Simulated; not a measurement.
# LaO3Mn, r2SCANh: a self-consistent calculation at fixed positions

Program: an electronic-structure code (development build), plane waves with its own PAW datasets. The cell is strained, with displaced atoms. It was generated, and needn't be a real material.

## Input

Lengths are in Å, energies in eV and positions fractional. Keys for the starting density, mixing and convergence are left out.

```yaml
crystal:
  lattice:
    - [3.765875, -0.051252, 0.014232]
    - [-0.051252, 3.957752, -0.032108]
    - [0.014232, -0.032108, 3.998492]
  atoms:
    - { symbol: La, position: [0.003988, 0.005991, 0.992367] }
    - { symbol: O, position: [0.498529, 0.500261, 0.991855] }
    - { symbol: O, position: [0.000534, 0.508125, 0.505489] }
    - { symbol: O, position: [0.505756, 0.993949, 0.500823] }
    - { symbol: Mn, position: [0.491068, 0.505895, 0.514858] }
kpoints:
  mp_grid: { grid: [3, 3, 3], shift: [0, 0, 0] }
magnetization:
  spin_polarized: false
scf:
  occupations: { method: fermi_dirac, width: 0.0471 }
hamiltonian:
  pseudopotentials: { kind: paw }
  xc: r2scanh
basis:
  ecutwfc: 500
```

## Result

The hybrid ran on the mesh above. Its free energy and density were then corrected to a 5×5×5 mesh, by adding the change that an r2SCAN run showed between the two meshes.

- Free energy: -11877.4527 eV per cell, -2375.4905 eV per atom (its zero depends on the PAW datasets)
- Valence electrons: 44
- k-points at the start of the run: 14
- Spin: not polarised

Electrons near each atom are the smooth valence density's integral over a sphere (radii in Å: La 1.40, O 0.95, Mn 1.40). The spheres may overlap, only waves up to 11 Å⁻¹ are summed, and the values aren't ionic charges.

| Atom | Electrons |
|---|---|
| La 1 | 8.02 |
| O 2 | 5.74 |
| O 3 | 5.76 |
| O 4 | 5.74 |
| Mn 5 | 15.62 |

Long-wave Fourier components of the smooth valence density, as the integral over the cell of the density times exp(-iG·r), in electrons:

| h k l | d, Å | Re | Im |
|---|---|---|---|
| 0 0 1 | 3.998 | -11.1 | 1.87 |
| 0 1 0 | 3.956 | -11.1 | 0.69 |
| 1 0 0 | 3.765 | -11.2 | -0.67 |
| 0 1 -1 | 2.835 | 9.03 | 0.22 |
| 0 1 1 | 2.790 | 8.89 | -1.98 |
| 1 -1 0 | 2.764 | 8.91 | 1.12 |
| 1 0 1 | 2.751 | 8.87 | -0.56 |
| 1 0 -1 | 2.731 | 8.66 | 1.12 |
| 1 1 0 | 2.692 | 8.63 | 0.24 |
| 1 -1 1 | 2.291 | 4.52 | 0.12 |
| 1 -1 -1 | 2.256 | 4.51 | -1.75 |
| 1 1 -1 | 2.239 | 4.34 | -1.38 |
| 1 1 1 | 2.227 | 4.24 | 0.48 |
| 0 0 2 | 1.999 | 17.7 | -1.18 |

This state isn't known to be the ground state. Spin polarisation was switched off, and a magnetic state may lie much lower.
